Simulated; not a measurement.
# Cl6K2Ti, a composed functional: a self-consistent calculation at fixed positions

Program: an electronic-structure code (development build), plane waves with its own PAW datasets. The cell is a slab in vacuum. It was generated, and needn't be a real material.

## Input

Lengths are in Å, energies in eV and positions fractional. Keys for the starting density, mixing and convergence are left out.

```yaml
crystal:
  lattice:
    - [6.974249, 0.0, 0.0]
    - [3.183196, 5.796838, 0.0]
    - [0.0, 0.0, 19.9144848]
  atoms:
    - { symbol: Cl, position: [0.460304, 0.019243, 0.56950773] }
    - { symbol: Cl, position: [0.308979, 0.336498, 0.426825] }
    - { symbol: Cl, position: [0.823331, 0.354209, 0.43024629] }
    - { symbol: Cl, position: [0.964595, 0.025662, 0.56794074] }
    - { symbol: Cl, position: [0.965832, 0.499933, 0.56727883] }
    - { symbol: Cl, position: [0.314457, 0.847623, 0.42988763] }
    - { symbol: K, position: [0.467317, 0.516409, 0.573175] }
    - { symbol: K, position: [0.813709, 0.8342, 0.42693203] }
    - { symbol: Ti, position: [0.143321, 0.179492, 0.49504224] }
kpoints:
  mp_grid: { grid: [3, 3, 1], shift: [0.5, 0.0, 0.0] }
magnetization:
  spin_polarized: false
scf:
  occupations: { method: fermi_dirac, width: 0.0405 }
  lower_state_search: "off"
hamiltonian:
  pseudopotentials: { kind: paw }
  xc: { exchange: r2scan, correlation: pbe }
efield:
  axis: 3
  dipole_correction: true
basis:
  ecutwfc: 500
```

## Result

- Free energy: -12109.3654 eV per cell, -1345.4850 eV per atom (its zero depends on the PAW datasets)
- Energy extrapolated to zero smearing: -12109.3654 eV per cell
- Valence electrons: 72
- k-points at the start of the run: 5
- Spin: not polarised

Electrons near each atom are the smooth valence density's integral over a sphere (radii in Å: Cl 1.28, K 1.40, Ti 1.40). The spheres may overlap, only waves up to 11 Å⁻¹ are summed, and the values aren't ionic charges.

| Atom | Electrons |
|---|---|
| Cl 1 | 6.25 |
| Cl 2 | 6.27 |
| Cl 3 | 6.28 |
| Cl 4 | 6.25 |
| Cl 5 | 6.27 |
| Cl 6 | 6.27 |
| K 7 | 7.79 |
| K 8 | 7.79 |
| Ti 9 | 10.89 |

Long-wave Fourier components of the smooth valence density, as its integral over the cell times exp(-iG·r), in electrons:

| h k l | d, Å | Re | Im |
|---|---|---|---|
| 0 0 1 | 19.915 | -65.2 | -0.66 |
| 0 0 2 | 9.957 | 46.8 | 1.08 |
| 0 0 3 | 6.638 | -22.8 | -1.14 |
| 1 0 0 | 6.113 | 6.06 | -7.30 |
| 1 0 1 | 5.844 | -5.71 | 5.81 |
| 1 0 -1 | 5.844 | -6.46 | 8.57 |
| 1 1 0 | 5.837 | -5.22 | -9.77 |
| 0 1 0 | 5.797 | 3.31 | -8.63 |
| 1 1 1 | 5.601 | 5.36 | 11.6 |
| 1 1 -1 | 5.601 | 4.76 | 7.66 |
| 0 1 1 | 5.566 | -2.73 | 7.55 |
| 0 1 -1 | 5.566 | -4.03 | 9.47 |
| 1 0 2 | 5.210 | 5.46 | -4.49 |
| 1 0 -2 | 5.210 | 6.82 | -9.36 |

This state isn't known to be the ground state.
